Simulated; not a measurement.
# La2Se6Yb2, PBE: a self-consistent calculation at fixed positions

Program: an electronic-structure code (development build), plane waves with its own PAW datasets. The cell matches entry 1532898 of the Crystallography Open Database, at 0.981 times its volume per atom.

## Input

Lengths are in Å, energies in eV and positions fractional. Keys for the starting density, mixing and convergence are left out.

```yaml
crystal:
  lattice:
    - [2.01812336, 6.50613237, 0.0]
    - [2.01812336, -6.50613237, 0.0]
    - [0.0, 0.0, -9.87000255]
  atoms:
    - { symbol: La, position: [0.74759, 0.25241, 0.75] }
    - { symbol: La, position: [0.25241, 0.74759, 0.25] }
    - { symbol: Se, position: [0.0831, 0.9169, 0.75] }
    - { symbol: Se, position: [0.9169, 0.0831, 0.25] }
    - { symbol: Yb, position: [0.0, 0.0, 0.0], spin: 1.0 }
    - { symbol: Yb, position: [0.0, 0.0, 0.5], spin: 1.0 }
    - { symbol: Se, position: [0.35719, 0.64281, 0.9393] }
    - { symbol: Se, position: [0.64281, 0.35719, 0.4393] }
    - { symbol: Se, position: [0.64281, 0.35719, 0.0607] }
    - { symbol: Se, position: [0.35719, 0.64281, 0.5607] }
kpoints:
  mp_grid: { grid: [5, 5, 2], shift: [0.5, 0.5, 0.0] }
magnetization:
  spin_polarized: true
scf:
  occupations: { method: cold, width: 0.0549 }
hamiltonian:
  pseudopotentials: { kind: paw }
  xc: pbe
basis:
  ecutwfc: 420
```

## Result

- Free energy: -72922.2908 eV per cell, -7292.2291 eV per atom (its zero depends on the PAW datasets)
- Energy extrapolated to zero smearing: -72922.2944 eV per cell
- Valence electrons: 166
- k-points at the start of the run: 18
- Spin: collinear
- Total spin moment of the cell: about 1.0 μB

Electrons near each atom are the smooth valence density's integral over a sphere (radii in Å: La 1.40, Se 1.40, Yb 1.40). The spheres may overlap, only waves up to 11 Å⁻¹ are summed, and the values aren't ionic charges. The spin moments are the program's own, from other spheres that don't overlap.

| Atom | Electrons | Spin moment, μB |
|---|---|---|
| La 1 | 8.15 | 0.01 |
| La 2 | 8.15 | 0.01 |
| Se 3 | 15.18 | 0.03 |
| Se 4 | 15.18 | 0.03 |
| Yb 5 | 22.10 | 0.38 |
| Yb 6 | 22.10 | 0.38 |
| Se 7 | 15.09 | 0.03 |
| Se 8 | 15.09 | 0.03 |
| Se 9 | 15.09 | 0.03 |
| Se 10 | 15.09 | 0.03 |

Long-wave Fourier components of the smooth valence density, as its integral over the cell times exp(-iG·r), in electrons:

| h k l | d, Å | Re | Im |
|---|---|---|---|
| 1 -1 0 | 6.506 | 28.1 | 0.00 |
| 1 -1 1 | 5.432 | 4.43 | 0.00 |
| 1 -1 -1 | 5.432 | -4.43 | 0.00 |
| 0 0 2 | 4.935 | 38.4 | 0.00 |
| 1 -1 2 | 3.932 | 28.1 | 0.00 |
| 1 -1 -2 | 3.932 | 28.1 | 0.00 |
| 0 1 0 | 3.855 | 27.3 | 0.00 |
| 1 0 0 | 3.855 | 27.3 | 0.00 |
| 0 1 1 | 3.591 | -15.9 | 0.00 |
| 0 1 -1 | 3.591 | 15.9 | 0.00 |
| 1 0 1 | 3.591 | 15.9 | 0.00 |
| 1 0 -1 | 3.591 | -15.9 | 0.00 |
| 2 -2 0 | 3.253 | -9.46 | 0.00 |
| 2 -2 1 | 3.090 | 26.0 | 0.00 |

This state isn't known to be the ground state.
